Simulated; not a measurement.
# Se4Lu2Rb2Pt2S4, a composed functional: a self-consistent calculation at fixed positions

Program: an electronic-structure code (development build), plane waves with its own PAW datasets. The cell is a stack of two films. It was generated, and needn't be a real material.

## Input

Lengths are in Å, energies in eV and positions fractional. Keys for the starting density, mixing and convergence are left out.

```yaml
crystal:
  lattice:
    - [3.726021, 0.003149, -0.001587]
    - [-1.860283, 3.211891, 0.013376]
    - [-0.011289, 0.103383, 26.579988]
  atoms:
    - { symbol: Se, position: [0.065368, 0.421621, 0.185714] }
    - { symbol: Se, position: [0.753327, 0.817913, 0.517984] }
    - { symbol: Se, position: [0.722744, 0.772693, 0.056912] }
    - { symbol: Se, position: [0.3702, 0.095347, 0.385559] }
    - { symbol: Lu, position: [0.43647, 0.109923, 0.115694] }
    - { symbol: Lu, position: [0.038714, 0.44315, 0.452169] }
    - { symbol: Rb, position: [0.718958, 0.780329, 0.28076] }
    - { symbol: Rb, position: [0.371143, 0.145965, 0.626529] }
    - { symbol: Pt, position: [0.170881, 0.670407, 0.770877] }
    - { symbol: Pt, position: [0.138692, 0.613839, 0.910169] }
    - { symbol: S, position: [0.528156, 0.314931, 0.797078] }
    - { symbol: S, position: [0.554272, 0.348597, 0.947113] }
    - { symbol: S, position: [0.853155, 0.016869, 0.713486] }
    - { symbol: S, position: [0.889791, 0.984049, 0.875426] }
kpoints:
  mp_grid: { grid: [6, 6, 1], shift: [0.0, 0.5, 0.0] }
magnetization:
  spin_polarized: false
scf:
  occupations: { method: fermi_dirac }
  lower_state_search: "off"
hamiltonian:
  pseudopotentials: { kind: paw }
  xc:
    exchange: { pbe: { weight: 1.0, kappa: 0.955, mu: 0.1569 } }
    correlation: pbesol
basis:
  ecutwfc: 420
```

## Result

- Free energy: -86037.8538 eV per cell, -6145.5610 eV per atom (its zero depends on the PAW datasets)
- Energy extrapolated to zero smearing: -86037.7760 eV per cell
- Valence electrons: 192
- k-points at the start of the run: 18
- Spin: not polarised

Electrons near each atom are the smooth valence density's integral over a sphere (radii in Å: Se 1.40, Lu 1.40, Rb 1.40, Pt 1.40, S 1.32). The spheres may overlap, only waves up to 11 Å⁻¹ are summed, and the values aren't ionic charges.

| Atom | Electrons |
|---|---|
| Se 1 | 15.11 |
| Se 2 | 15.15 |
| Se 3 | 15.18 |
| Se 4 | 15.14 |
| Lu 5 | 23.03 |
| Lu 6 | 22.95 |
| Rb 7 | 7.48 |
| Rb 8 | 7.50 |
| Pt 9 | 17.30 |
| Pt 10 | 17.57 |
| S 11 | 5.76 |
| S 12 | 5.59 |
| S 13 | 5.28 |
| S 14 | 5.66 |

Long-wave Fourier components of the smooth valence density, as its integral over the cell times exp(-iG·r), in electrons:

| h k l | d, Å | Re | Im |
|---|---|---|---|
| 0 0 1 | 26.579 | 7.94 | -10.3 |
| 0 0 2 | 13.290 | 18.5 | 4.96 |
| 0 0 3 | 8.860 | -41.1 | -39.6 |
| 0 0 4 | 6.645 | -10.6 | 17.3 |
| 0 0 5 | 5.316 | -19.6 | 6.42 |
| 0 0 6 | 4.430 | -30.8 | 15.7 |
| 0 0 7 | 3.797 | -27.1 | -14.5 |
| 0 0 8 | 3.322 | 2.84 | -23.2 |
| 1 0 0 | 3.226 | 9.07 | -13.5 |
| 1 -1 0 | 3.221 | -23.1 | -2.44 |
| 0 1 0 | 3.213 | -4.79 | 5.69 |
| 1 0 1 | 3.204 | -9.67 | 6.81 |
| 1 0 -1 | 3.201 | -18.0 | -12.6 |
| 1 -1 -1 | 3.200 | -1.87 | -7.04 |

This state isn't known to be the ground state.
